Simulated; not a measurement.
# Rh3PrB2, PBE: a self-consistent calculation at fixed positions

Program: an electronic-structure code (development build), plane waves with its own PAW datasets. The cell matches entry 1510809 of the Crystallography Open Database, at 1.009 times its volume per atom.

## Input

Lengths are in Å, energies in eV and positions fractional. Keys for the starting density, mixing and convergence are left out.

```yaml
crystal:
  lattice:
    - [2.738588, 4.743369, 0.0]
    - [-2.738588, 4.743369, 0.0]
    - [0.0, 0.0, 3.114197]
  atoms:
    - { symbol: Rh, position: [0.5, 0.5, 0.5] }
    - { symbol: Rh, position: [0.5, 0.0, 0.5] }
    - { symbol: Rh, position: [0.0, 0.5, 0.5] }
    - { symbol: Pr, position: [0.0, 0.0, 0.0] }
    - { symbol: B, position: [0.3333, 0.3334, 0.0] }
    - { symbol: B, position: [0.6666, 0.6667, 0.0] }
kpoints:
  mp_grid: { grid: [4, 4, 6], shift: [0.0, 0.0, 0.0] }
magnetization:
  spin_polarized: false
scf:
  occupations: { method: fermi_dirac }
  lower_state_search: "off"
hamiltonian:
  pseudopotentials: { kind: paw }
  xc: pbe
basis:
  ecutwfc: 420
```

## Result

- Free energy: -26458.8254 eV per cell, -4409.8042 eV per atom (its zero depends on the PAW datasets)
- Energy extrapolated to zero smearing: -26458.6243 eV per cell
- Valence electrons: 70
- k-points at the start of the run: 28
- Spin: not polarised

Electrons near each atom are the smooth valence density's integral over a sphere (radii in Å: Rh 1.40, Pr 1.40, B 1.15). The spheres may overlap, only waves up to 11 Å⁻¹ are summed, and the values aren't ionic charges.

| Atom | Electrons |
|---|---|
| Rh 1 | 16.60 |
| Rh 2 | 16.60 |
| Rh 3 | 16.60 |
| Pr 4 | 10.53 |
| B 5 | 2.97 |
| B 6 | 2.97 |

Long-wave Fourier components of the smooth valence density, as the integral over the cell of the density times exp(-iG·r), in electrons:

| h k l | d, Å | Re | Im |
|---|---|---|---|
| 0 1 0 | 4.743 | -7.18 | 0.00 |
| 1 0 0 | 4.743 | -7.18 | 0.00 |
| 1 1 0 | 4.743 | -7.17 | 0.00 |
| 0 0 1 | 3.114 | -24.3 | 0.00 |
| 1 -1 0 | 2.739 | -2.88 | 0.00 |
| 1 2 0 | 2.739 | -2.88 | 0.00 |
| 2 1 0 | 2.739 | -2.88 | 0.00 |
| 0 1 1 | 2.603 | 12.7 | 0.00 |
| 0 1 -1 | 2.603 | 12.7 | 0.00 |
| 1 0 1 | 2.603 | 12.7 | 0.00 |
| 1 0 -1 | 2.603 | 12.7 | 0.00 |
| 1 1 1 | 2.603 | 12.7 | 0.00 |
| 1 1 -1 | 2.603 | 12.7 | 0.00 |
| 0 2 0 | 2.372 | 28.0 | 0.00 |

This state isn't known to be the ground state. Spin polarisation was switched off, and a magnetic state may lie much lower.
